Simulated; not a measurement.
# O4K2F2Se2, PBE: a self-consistent calculation at fixed positions

Program: an electronic-structure code (development build), plane waves with its own PAW datasets. The cell is a known structure type with other elements put in, then strained and with its atoms displaced. It was generated, and needn't be a real material.

## Input

Lengths are in Å, energies in eV and positions fractional. Keys for the starting density, mixing and convergence are left out.

```yaml
crystal:
  lattice:
    - [6.999911, 0.085343, 0.025136]
    - [0.069419, 5.601851, 0.089381]
    - [-1.410216, 0.052639, 4.485627]
  atoms:
    - { symbol: O, position: [0.69149, 0.032323, 0.33753] }
    - { symbol: O, position: [0.312079, 0.539405, 0.67122] }
    - { symbol: O, position: [0.312266, 0.962369, 0.672972] }
    - { symbol: O, position: [0.688973, 0.462959, 0.33487] }
    - { symbol: K, position: [0.287583, 0.250448, 0.14981] }
    - { symbol: K, position: [0.709044, 0.749232, 0.840682] }
    - { symbol: F, position: [0.88219, 0.252886, 0.785027] }
    - { symbol: F, position: [0.116273, 0.753652, 0.221269] }
    - { symbol: Se, position: [0.831611, 0.253028, 0.423287] }
    - { symbol: Se, position: [0.169347, 0.748924, 0.575926] }
kpoints:
  mp_grid: { grid: [3, 3, 4], shift: [0.5, 0.0, 0.5] }
magnetization:
  spin_polarized: false
scf:
  occupations: { method: fermi_dirac }
  lower_state_search: "off"
hamiltonian:
  pseudopotentials: { kind: paw }
  xc: pbe
basis:
  ecutwfc: 420
```

## Result

- Free energy: -17896.2703 eV per cell, -1789.6270 eV per atom (its zero depends on the PAW datasets)
- Energy extrapolated to zero smearing: -17896.2703 eV per cell
- Valence electrons: 88
- k-points at the start of the run: 18
- Spin: not polarised

Electrons near each atom are the smooth valence density's integral over a sphere (radii in Å: O 0.95, K 1.40, F 0.96, Se 1.40). The spheres may overlap, only waves up to 11 Å⁻¹ are summed, and the values aren't ionic charges.

| Atom | Electrons |
|---|---|
| O 1 | 5.88 |
| O 2 | 6.04 |
| O 3 | 5.91 |
| O 4 | 6.04 |
| K 5 | 7.83 |
| K 6 | 7.83 |
| F 7 | 6.87 |
| F 8 | 6.91 |
| Se 9 | 18.65 |
| Se 10 | 18.91 |

Long-wave Fourier components of the smooth valence density, as the integral over the cell of the density times exp(-iG·r), in electrons:

| h k l | d, Å | Re | Im |
|---|---|---|---|
| 1 0 0 | 6.683 | 11.4 | 0.04 |
| 0 1 0 | 5.598 | -0.27 | 0.27 |
| 0 0 1 | 4.489 | -23.6 | 0.43 |
| 1 0 -1 | 4.376 | -16.2 | -0.06 |
| 1 1 0 | 4.363 | 22.1 | -0.55 |
| 1 -1 0 | 4.224 | -22.1 | 0.02 |
| 0 1 1 | 3.557 | -12.7 | -0.68 |
| 1 -1 -1 | 3.463 | 31.4 | 0.33 |
| 0 1 -1 | 3.450 | 12.8 | -0.42 |
| 1 1 -1 | 3.433 | -30.9 | -0.01 |
| 2 0 0 | 3.341 | -34.1 | 0.10 |
| 1 0 1 | 3.300 | 2.22 | -0.95 |
| 2 0 -1 | 3.169 | 20.8 | 0.59 |
| 2 1 0 | 2.912 | 30.3 | -0.24 |

This state isn't known to be the ground state.
